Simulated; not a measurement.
# Tb4Mn4Si4, PBE: a self-consistent calculation at fixed positions

Program: an electronic-structure code (development build), plane waves with its own PAW datasets. The cell matches entry 1521204 of the Crystallography Open Database, at 0.976 times its volume per atom.

## Input

Lengths are in Å, energies in eV and positions fractional. Keys for the starting density, mixing and convergence are left out.

```yaml
crystal:
  lattice:
    - [6.93492, 0.0, 0.0]
    - [0.0, 4.052644, 0.0]
    - [0.0, 0.0, 7.908903]
  atoms:
    - { symbol: Tb, position: [0.0194, 0.25, 0.6809] }
    - { symbol: Tb, position: [0.4806, 0.75, 0.1809] }
    - { symbol: Tb, position: [0.5194, 0.25, 0.8191] }
    - { symbol: Tb, position: [0.9806, 0.75, 0.3191] }
    - { symbol: Mn, position: [0.1421, 0.25, 0.0589] }
    - { symbol: Mn, position: [0.3579, 0.75, 0.5589] }
    - { symbol: Mn, position: [0.6421, 0.25, 0.4411] }
    - { symbol: Mn, position: [0.8579, 0.75, 0.9411] }
    - { symbol: Si, position: [0.2775, 0.25, 0.3826] }
    - { symbol: Si, position: [0.2225, 0.75, 0.8826] }
    - { symbol: Si, position: [0.7775, 0.25, 0.1174] }
    - { symbol: Si, position: [0.7225, 0.75, 0.6174] }
kpoints:
  mp_grid: { grid: [3, 5, 3], shift: [0.5, 0.5, 0.5] }
magnetization:
  spin_polarized: false
scf:
  occupations: { method: fermi_dirac }
  lower_state_search: "off"
hamiltonian:
  pseudopotentials: { kind: paw }
  xc: pbe
basis:
  ecutwfc: 420
```

## Result

- Free energy: -57896.7626 eV per cell, -4824.7302 eV per atom (its zero depends on the PAW datasets)
- Energy extrapolated to zero smearing: -57895.0652 eV per cell
- Valence electrons: 152
- k-points at the start of the run: 12
- Spin: not polarised

Electrons near each atom are the smooth valence density's integral over a sphere (radii in Å: Tb 1.40, Mn 1.40, Si 1.40). The spheres may overlap, only waves up to 11 Å⁻¹ are summed, and the values aren't ionic charges.

| Atom | Electrons |
|---|---|
| Tb 1 | 16.94 |
| Tb 2 | 16.94 |
| Tb 3 | 16.94 |
| Tb 4 | 16.94 |
| Mn 5 | 14.43 |
| Mn 6 | 14.43 |
| Mn 7 | 14.43 |
| Mn 8 | 14.43 |
| Si 9 | 3.46 |
| Si 10 | 3.46 |
| Si 11 | 3.46 |
| Si 12 | 3.46 |

Long-wave Fourier components of the smooth valence density, as its integral over the cell times exp(-iG·r), in electrons:

| h k l | d, Å | Re | Im |
|---|---|---|---|
| 1 0 1 | 5.214 | 5.87 | 0.00 |
| 1 0 -1 | 5.214 | 5.87 | 0.00 |
| 0 0 2 | 3.954 | 0.27 | 0.00 |
| 0 1 1 | 3.607 | 26.7 | 0.00 |
| 0 1 -1 | 3.607 | -26.7 | 0.00 |
| 2 0 0 | 3.467 | 34.4 | 0.00 |
| 1 0 2 | 3.435 | -22.3 | 0.00 |
| 1 0 -2 | 3.435 | 22.3 | 0.00 |
| 1 1 1 | 3.200 | -25.2 | 0.00 |
| 1 1 -1 | 3.200 | -25.2 | 0.00 |
| 1 -1 1 | 3.200 | 25.2 | 0.00 |
| 1 -1 -1 | 3.200 | 25.2 | 0.00 |
| 2 0 1 | 3.176 | -3.33 | 0.00 |
| 2 0 -1 | 3.176 | 3.33 | 0.00 |

This state isn't known to be the ground state.
